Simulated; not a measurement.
# AlO3Ca2, a composed functional: a self-consistent calculation at fixed positions

Program: an electronic-structure code (development build), plane waves with its own PAW datasets. The cell is a known structure type with other elements put in, then strained and with its atoms displaced. It was generated, and needn't be a real material.

## Input

Lengths are in Å, energies in eV and positions fractional. Keys for the starting density, mixing and convergence are left out.

```yaml
crystal:
  lattice:
    - [2.358412, 2.246459, 0.003349]
    - [2.459235, -2.353381, -0.034313]
    - [1.598967, -0.122653, -10.992095]
  atoms:
    - { symbol: Al, position: [0.692374, 0.703452, 0.495364] }
    - { symbol: O, position: [0.181833, 0.183909, 0.49999] }
    - { symbol: O, position: [0.842658, 0.839791, 0.326561] }
    - { symbol: Ca, position: [0.31517, 0.313883, 0.270862] }
    - { symbol: Ca, position: [0.188683, 0.195745, 0.716075] }
    - { symbol: O, position: [0.710039, 0.724258, 0.663219] }
kpoints:
  mp_grid: { grid: [6, 5, 2], shift: [0.5, 0.5, 0.0] }
magnetization:
  spin_polarized: false
scf:
  occupations: { method: fermi_dirac, width: 0.0172 }
  lower_state_search: "off"
hamiltonian:
  pseudopotentials: { kind: paw }
  xc: { exchange: r2scan, correlation: pbesol }
basis:
  ecutwfc: 500
```

## Result

- Free energy: -5909.7936 eV per cell, -984.9656 eV per atom (its zero depends on the PAW datasets)
- Energy extrapolated to zero smearing: -5909.7926 eV per cell
- Valence electrons: 41
- k-points at the start of the run: 30
- Spin: not polarised

Electrons near each atom are the smooth valence density's integral over a sphere (radii in Å: Al 1.40, O 0.95, Ca 1.40). The spheres may overlap, only waves up to 11 Å⁻¹ are summed, and the values aren't ionic charges.

| Atom | Electrons |
|---|---|
| Al 1 | 2.41 |
| O 2 | 5.65 |
| O 3 | 5.76 |
| Ca 4 | 8.49 |
| Ca 5 | 8.49 |
| O 6 | 5.76 |

Long-wave Fourier components of the smooth valence density, as its integral over the cell times exp(-iG·r), in electrons:

| h k l | d, Å | Re | Im |
|---|---|---|---|
| 0 0 1 | 10.980 | -17.5 | -0.39 |
| 0 0 2 | 5.490 | -13.3 | -1.52 |
| 0 0 3 | 3.660 | 11.1 | 1.74 |
| 0 1 0 | 3.377 | 3.32 | -6.25 |
| 0 1 1 | 3.340 | -3.14 | 2.76 |
| 1 0 0 | 3.240 | 3.14 | -6.12 |
| 1 0 1 | 3.187 | -3.00 | 2.62 |
| 0 1 -1 | 3.126 | -2.28 | 0.31 |
| 0 1 2 | 3.041 | 1.08 | 2.97 |
| 1 0 -1 | 3.034 | -2.10 | 0.50 |
| 1 0 2 | 2.908 | 1.07 | 3.09 |
| 0 0 4 | 2.745 | 8.47 | 0.83 |
| 0 1 -2 | 2.736 | 1.07 | 0.06 |
| 1 0 -2 | 2.686 | 1.07 | -0.26 |

This state isn't known to be the ground state.
